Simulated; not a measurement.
# F15Rb5Ca5, a composed functional: a self-consistent calculation at fixed positions

Program: an electronic-structure code (development build), plane waves with its own PAW datasets. The cell is a slab in vacuum. It was generated, and needn't be a real material.

## Input

Lengths are in Å, energies in eV and positions fractional. Keys for the starting density, mixing and convergence are left out.

```yaml
crystal:
  lattice:
    - [4.548085, 0.0, 0.0]
    - [0.030651, -4.57018, 0.0]
    - [0.0, 0.0, 29.644427]
  atoms:
    - { symbol: F, position: [0.499975, 0.999291, 0.037832] }
    - { symbol: F, position: [0.518279, 0.004501, 0.189937] }
    - { symbol: F, position: [0.512862, 0.000711, 0.343883] }
    - { symbol: F, position: [0.511325, 0.999423, 0.495534] }
    - { symbol: F, position: [0.514093, 0.998078, 0.647381] }
    - { symbol: F, position: [0.996337, 0.505214, 0.0362] }
    - { symbol: F, position: [0.006475, 0.493233, 0.190181] }
    - { symbol: F, position: [0.004561, 0.499341, 0.342662] }
    - { symbol: F, position: [0.012618, 0.505655, 0.495437] }
    - { symbol: F, position: [0.02058, 0.494698, 0.64959] }
    - { symbol: F, position: [0.49847, 0.492902, 0.114194] }
    - { symbol: F, position: [0.497085, 0.492962, 0.266863] }
    - { symbol: F, position: [0.512354, 0.503981, 0.418468] }
    - { symbol: F, position: [0.525393, 0.494788, 0.571932] }
    - { symbol: F, position: [0.5435, 0.497916, 0.724492] }
    - { symbol: Rb, position: [0.002328, 0.00029, 0.115107] }
    - { symbol: Rb, position: [0.011673, 0.998793, 0.266981] }
    - { symbol: Rb, position: [0.019123, 0.995766, 0.419399] }
    - { symbol: Rb, position: [0.019394, 0.997657, 0.571855] }
    - { symbol: Rb, position: [0.024988, 0.995794, 0.724391] }
    - { symbol: Ca, position: [0.496879, 0.499924, 0.036929] }
    - { symbol: Ca, position: [0.501305, 0.492284, 0.190239] }
    - { symbol: Ca, position: [0.510693, 0.498805, 0.344126] }
    - { symbol: Ca, position: [0.522338, 0.499643, 0.494178] }
    - { symbol: Ca, position: [0.526603, 0.500863, 0.646555] }
kpoints:
  mp_grid: { grid: [4, 4, 1], shift: [0.0, 0.0, 0.0] }
magnetization:
  spin_polarized: false
scf:
  occupations: { method: gaussian, width: 0.1247 }
  lower_state_search: "off"
hamiltonian:
  pseudopotentials: { kind: paw }
  xc: { exchange: pbe, correlation: vwn5 }
basis:
  ecutwfc: 420
```

## Result

- Free energy: -38055.4083 eV per cell, -1522.2163 eV per atom (its zero depends on the PAW datasets)
- Energy extrapolated to zero smearing: -38055.4083 eV per cell
- Valence electrons: 200
- k-points at the start of the run: 10
- Spin: not polarised

Electrons near each atom are the smooth valence density's integral over a sphere (radii in Å: F 0.96, Rb 1.40, Ca 1.40). The spheres may overlap, only waves up to 11 Å⁻¹ are summed, and the values aren't ionic charges.

| Atom | Electrons |
|---|---|
| F 1 | 6.71 |
| F 2 | 6.72 |
| F 3 | 6.72 |
| F 4 | 6.72 |
| F 5 | 6.72 |
| F 6 | 6.71 |
| F 7 | 6.73 |
| F 8 | 6.72 |
| F 9 | 6.73 |
| F 10 | 6.72 |
| F 11 | 6.72 |
| F 12 | 6.72 |
| F 13 | 6.74 |
| F 14 | 6.73 |
| F 15 | 6.68 |
| Rb 16 | 7.45 |
| Rb 17 | 7.45 |
| Rb 18 | 7.45 |
| Rb 19 | 7.45 |
| Rb 20 | 7.43 |
| Ca 21 | 8.49 |
| Ca 22 | 8.59 |
| Ca 23 | 8.60 |
| Ca 24 | 8.58 |
| Ca 25 | 8.60 |

Long-wave Fourier components of the smooth valence density, as the integral over the cell of the density times exp(-iG·r), in electrons:

| h k l | d, Å | Re | Im |
|---|---|---|---|
| 0 0 1 | 29.644 | -39.9 | -40.7 |
| 0 0 2 | 14.822 | 1.49 | -42.2 |
| 0 0 3 | 9.882 | 17.7 | -15.5 |
| 0 0 4 | 7.411 | 3.46 | 1.29 |
| 0 0 5 | 5.929 | -4.13 | -10.3 |
| 0 0 6 | 4.941 | 24.5 | -22.3 |
| 0 1 0 | 4.570 | -38.4 | -0.81 |
| 1 0 0 | 4.548 | -38.0 | 3.47 |
| 0 1 1 | 4.517 | 5.45 | 8.44 |
| 0 1 -1 | 4.517 | 7.47 | -9.59 |
| 1 0 1 | 4.495 | 5.31 | 7.36 |
| 1 0 -1 | 4.495 | 7.78 | -11.4 |
| 0 1 2 | 4.367 | -3.96 | 9.45 |
| 0 1 -2 | 4.367 | -1.87 | -6.78 |

This state isn't known to be the ground state.
